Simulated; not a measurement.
# Ta3Sn6, r2SCAN: a self-consistent calculation at fixed positions

Program: an electronic-structure code (development build), plane waves with its own PAW datasets. The cell is a known structure type with other elements put in, then strained and with its atoms displaced. It was generated, and needn't be a real material.

## Input

Lengths are in Å, energies in eV and positions fractional. Keys for the starting density, mixing and convergence are left out.

```yaml
crystal:
  lattice:
    - [2.918072, 4.703666, -0.013727]
    - [-2.410715, 4.410743, 0.082351]
    - [-0.148245, 0.061132, 8.47815]
  atoms:
    - { symbol: Ta, position: [0.45498, 0.520497, 0.490332] }
    - { symbol: Ta, position: [0.60171, 0.945121, 0.794448] }
    - { symbol: Ta, position: [0.997042, 0.507362, 0.167899] }
    - { symbol: Sn, position: [0.120968, 0.176623, 0.524588] }
    - { symbol: Sn, position: [0.766877, 0.375013, 0.844959] }
    - { symbol: Sn, position: [0.643461, 0.183454, 0.15576] }
    - { symbol: Sn, position: [0.79497, 0.806158, 0.482884] }
    - { symbol: Sn, position: [0.205804, 0.621944, 0.837868] }
    - { symbol: Sn, position: [0.397176, 0.782447, 0.150558] }
kpoints:
  mp_grid: { grid: [4, 4, 2], shift: [0.0, 0.0, 0.0] }
magnetization:
  spin_polarized: false
scf:
  occupations: { method: cold, width: 0.2454 }
  lower_state_search: "off"
hamiltonian:
  pseudopotentials: { kind: paw }
  xc: r2scan
basis:
  ecutwfc: 500
```

## Result

- Free energy: -66058.8157 eV per cell, -7339.8684 eV per atom (its zero depends on the PAW datasets)
- Energy extrapolated to zero smearing: -66058.8149 eV per cell
- Valence electrons: 123
- k-points at the start of the run: 20
- Spin: not polarised

Electrons near each atom are the smooth valence density's integral over a sphere (radii in Å: Ta 1.40, Sn 1.40). The spheres may overlap, only waves up to 11 Å⁻¹ are summed, and the values aren't ionic charges.

| Atom | Electrons |
|---|---|
| Ta 1 | 10.92 |
| Ta 2 | 11.13 |
| Ta 3 | 10.93 |
| Sn 4 | 12.31 |
| Sn 5 | 12.53 |
| Sn 6 | 12.38 |
| Sn 7 | 12.40 |
| Sn 8 | 12.33 |
| Sn 9 | 12.38 |

Long-wave Fourier components of the smooth valence density, as its integral over the cell times exp(-iG·r), in electrons:

| h k l | d, Å | Re | Im |
|---|---|---|---|
| 0 0 1 | 8.473 | 0.46 | 1.45 |
| 1 0 0 | 4.815 | -7.73 | 8.68 |
| 1 1 0 | 4.536 | 0.47 | 1.49 |
| 0 1 0 | 4.371 | -9.75 | 5.78 |
| 0 0 2 | 4.237 | 0.93 | -3.34 |
| 1 0 -1 | 4.230 | -4.11 | 0.71 |
| 1 0 1 | 4.144 | -6.90 | 4.67 |
| 1 1 1 | 4.029 | 6.00 | 4.27 |
| 1 1 -1 | 3.970 | 8.21 | 1.68 |
| 0 1 1 | 3.948 | -5.33 | -1.33 |
| 0 1 -1 | 3.825 | -5.91 | 0.82 |
| 1 0 -2 | 3.219 | 10.3 | -6.81 |
| 1 0 2 | 3.144 | 0.97 | -0.27 |
| 1 1 2 | 3.124 | -5.00 | -1.00 |

This state isn't known to be the ground state.
